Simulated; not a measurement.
# IrMn3N, PBE: a self-consistent calculation at fixed positions

Program: an electronic-structure code (development build), plane waves with its own PAW datasets. The cell matches entry 1009040 of the Crystallography Open Database, at 1.044 times its volume per atom.

## Input

Lengths are in Å, energies in eV and positions fractional. Keys for the starting density, mixing and convergence are left out.

```yaml
crystal:
  lattice:
    - [3.969335, 0.0, 0.0]
    - [0.0, 3.969335, 0.0]
    - [0.0, 0.0, 3.969335]
  atoms:
    - { symbol: Ir, position: [0.0, 0.0, 0.0] }
    - { symbol: Mn, position: [0.0, 0.5, 0.5] }
    - { symbol: Mn, position: [0.5, 0.0, 0.5] }
    - { symbol: Mn, position: [0.5, 0.5, 0.0] }
    - { symbol: "N", position: [0.5, 0.5, 0.5] }
kpoints:
  mp_grid: { grid: [5, 5, 5], shift: [0.5, 0.5, 0.5] }
magnetization:
  spin_polarized: false
scf:
  occupations: { method: fermi_dirac }
  lower_state_search: "off"
hamiltonian:
  pseudopotentials: { kind: paw }
  xc: pbe
basis:
  ecutwfc: 420
```

## Result

- Free energy: -24015.5165 eV per cell, -4803.1033 eV per atom (its zero depends on the PAW datasets)
- Energy extrapolated to zero smearing: -24015.3777 eV per cell
- Valence electrons: 67
- k-points at the start of the run: 10
- Spin: not polarised

Electrons near each atom are the smooth valence density's integral over a sphere (radii in Å: Ir 1.40, Mn 1.40, N 1.02). The spheres may overlap, only waves up to 11 Å⁻¹ are summed, and the values aren't ionic charges.

| Atom | Electrons |
|---|---|
| Ir 1 | 15.77 |
| Mn 2 | 14.81 |
| Mn 3 | 14.81 |
| Mn 4 | 14.81 |
| N 5 | 5.06 |

Long-wave Fourier components of the smooth valence density, as its integral over the cell times exp(-iG·r), in electrons:

| h k l | d, Å | Re | Im |
|---|---|---|---|
| 0 0 1 | 3.969 | -3.48 | 0.00 |
| 0 1 0 | 3.969 | -3.48 | 0.00 |
| 1 0 0 | 3.969 | -3.48 | 0.00 |
| 0 1 1 | 2.807 | 2.39 | 0.00 |
| 0 1 -1 | 2.807 | 2.39 | 0.00 |
| 1 0 1 | 2.807 | 2.39 | 0.00 |
| 1 0 -1 | 2.807 | 2.39 | 0.00 |
| 1 1 0 | 2.807 | 2.39 | 0.00 |
| 1 -1 0 | 2.807 | 2.39 | 0.00 |
| 1 1 1 | 2.292 | 29.9 | 0.00 |
| 1 1 -1 | 2.292 | 29.9 | 0.00 |
| 1 -1 1 | 2.292 | 29.9 | 0.00 |
| 1 -1 -1 | 2.292 | 29.9 | 0.00 |
| 0 0 2 | 1.985 | 29.8 | 0.00 |

This state isn't known to be the ground state.
